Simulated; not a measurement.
# Sm4As4Te4, a composed functional: a self-consistent calculation at fixed positions

Program: an electronic-structure code (development build), plane waves with its own PAW datasets. The cell is disordered. It was generated, and needn't be a real material.

## Input

Lengths are in Å, energies in eV and positions fractional. Keys for the starting density, mixing and convergence are left out.

```yaml
crystal:
  lattice:
    - [7.1279, 1.436894, 1.317134]
    - [-0.453894, 6.699493, 0.296655]
    - [-0.775534, -0.202158, 6.763836]
  atoms:
    - { symbol: Sm, position: [0.947884, 0.005517, 0.400636] }
    - { symbol: Sm, position: [0.245441, 0.302531, 0.131852] }
    - { symbol: Sm, position: [0.76938, 0.350424, 0.027967] }
    - { symbol: Sm, position: [0.086141, 0.560612, 0.689968] }
    - { symbol: As, position: [0.266766, 0.960279, 0.661955] }
    - { symbol: As, position: [0.088802, 0.901357, 0.985104] }
    - { symbol: As, position: [0.400526, 0.61483, 0.380922] }
    - { symbol: As, position: [0.537787, 0.930256, 0.182331] }
    - { symbol: Te, position: [0.734633, 0.44089, 0.489743] }
    - { symbol: Te, position: [0.419723, 0.67133, 0.932535] }
    - { symbol: Te, position: [0.487574, 0.23698, 0.723449] }
    - { symbol: Te, position: [0.622203, 0.832047, 0.622497] }
kpoints:
  mp_grid: { grid: [3, 3, 3], shift: [0.0, 0.0, 0.5] }
magnetization:
  spin_polarized: false
scf:
  occupations: { method: fermi_dirac }
  lower_state_search: "off"
hamiltonian:
  pseudopotentials: { kind: paw }
  xc:
    exchange: { pbe: { weight: 1.0, kappa: 0.939, mu: 0.1447 } }
    correlation: { pbe: { weight: 1.0, beta: 0.0809 } }
basis:
  ecutwfc: 420
```

## Result

- Free energy: -79487.1839 eV per cell, -6623.9320 eV per atom (its zero depends on the PAW datasets)
- Energy extrapolated to zero smearing: -79485.5441 eV per cell
- Valence electrons: 188
- k-points at the start of the run: 14
- Spin: not polarised

Electrons near each atom are the smooth valence density's integral over a sphere (radii in Å: Sm 1.40, As 1.40, Te 1.40). The spheres may overlap, only waves up to 11 Å⁻¹ are summed, and the values aren't ionic charges.

| Atom | Electrons |
|---|---|
| Sm 1 | 13.70 |
| Sm 2 | 13.69 |
| Sm 3 | 13.67 |
| Sm 4 | 13.72 |
| As 5 | 14.11 |
| As 6 | 13.98 |
| As 7 | 13.95 |
| As 8 | 13.84 |
| Te 9 | 14.22 |
| Te 10 | 14.23 |
| Te 11 | 14.19 |
| Te 12 | 14.25 |

Long-wave Fourier components of the smooth valence density, as its integral over the cell times exp(-iG·r), in electrons:

| h k l | d, Å | Re | Im |
|---|---|---|---|
| 1 0 0 | 7.308 | -25.6 | -12.6 |
| 0 0 1 | 6.798 | -5.02 | 12.0 |
| 0 1 0 | 6.658 | 3.22 | 12.2 |
| 1 1 0 | 5.291 | 18.9 | -16.4 |
| 1 0 1 | 5.130 | 10.6 | -18.3 |
| 1 0 -1 | 4.837 | -6.41 | -12.2 |
| 0 1 1 | 4.789 | -5.64 | -10.4 |
| 0 1 -1 | 4.724 | 9.19 | -5.54 |
| 1 -1 0 | 4.620 | -6.72 | 1.31 |
| 1 1 1 | 4.288 | -1.43 | -6.20 |
| 1 1 -1 | 4.071 | 9.56 | 7.68 |
| 1 -1 1 | 3.871 | 20.5 | -17.0 |
| 1 -1 -1 | 3.772 | -29.3 | 14.1 |
| 2 0 0 | 3.654 | 6.48 | -5.17 |

This state isn't known to be the ground state.
